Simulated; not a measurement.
# CsIO3, PBE: a self-consistent calculation at fixed positions

Program: an electronic-structure code (development build), plane waves with its own PAW datasets. The cell is a slab in vacuum. It was generated, and needn't be a real material.

## Input

Lengths are in Å, energies in eV and positions fractional. Keys for the starting density, mixing and convergence are left out.

```yaml
crystal:
  lattice:
    - [4.785193, 0.0, 0.0]
    - [0.130337, -4.638474, 0.0]
    - [0.0, 0.0, 19.09285948]
  atoms:
    - { symbol: Cs, position: [0.358894, 0.322262, 0.60252803] }
    - { symbol: I, position: [0.806489, 0.800957, 0.49664815] }
    - { symbol: O, position: [0.430121, 0.785072, 0.49726015] }
    - { symbol: O, position: [0.858933, 0.734863, 0.39747197] }
    - { symbol: O, position: [0.844541, 0.406578, 0.50357286] }
kpoints:
  mp_grid: { grid: [4, 4, 1], shift: [0.0, 0.0, 0.0] }
magnetization:
  spin_polarized: false
scf:
  occupations: { method: fermi_dirac }
hamiltonian:
  pseudopotentials: { kind: paw }
  xc: pbe
basis:
  ecutwfc: 420
efield:
  axis: 3
  dipole_correction: true
```

## Result

- Free energy: -14879.8466 eV per cell, -2975.9693 eV per atom (its zero depends on the PAW datasets)
- Energy extrapolated to zero smearing: -14879.8227 eV per cell
- Valence electrons: 44
- k-points at the start of the run: 10
- Spin: not polarised

Electrons near each atom are the smooth valence density's integral over a sphere (radii in Å: Cs 1.40, I 1.40, O 0.95). The spheres may overlap, only waves up to 11 Å⁻¹ are summed, and the values aren't ionic charges.

| Atom | Electrons |
|---|---|
| Cs 1 | 6.68 |
| I 2 | 15.84 |
| O 3 | 5.69 |
| O 4 | 5.44 |
| O 5 | 5.68 |

Long-wave Fourier components of the smooth valence density, as its integral over the cell times exp(-iG·r), in electrons:

| h k l | d, Å | Re | Im |
|---|---|---|---|
| 0 0 1 | 19.093 | -40.4 | 1.09 |
| 0 0 2 | 9.546 | 31.4 | -1.13 |
| 0 0 3 | 6.364 | -21.5 | 0.25 |
| 1 0 0 | 4.783 | 2.54 | 14.3 |
| 0 0 4 | 4.773 | 14.6 | 0.69 |
| 1 0 1 | 4.640 | 2.52 | -18.2 |
| 1 0 -1 | 4.640 | -7.68 | -10.2 |
| 0 1 0 | 4.638 | -2.18 | 14.9 |
| 0 1 1 | 4.507 | 8.03 | -16.1 |
| 0 1 -1 | 4.507 | -4.88 | -13.4 |
| 1 0 2 | 4.277 | -5.21 | 19.9 |
| 1 0 -2 | 4.277 | 10.3 | 7.74 |
| 0 1 2 | 4.172 | -10.1 | 16.1 |
| 0 1 -2 | 4.172 | 9.85 | 12.1 |

This state isn't known to be the ground state.
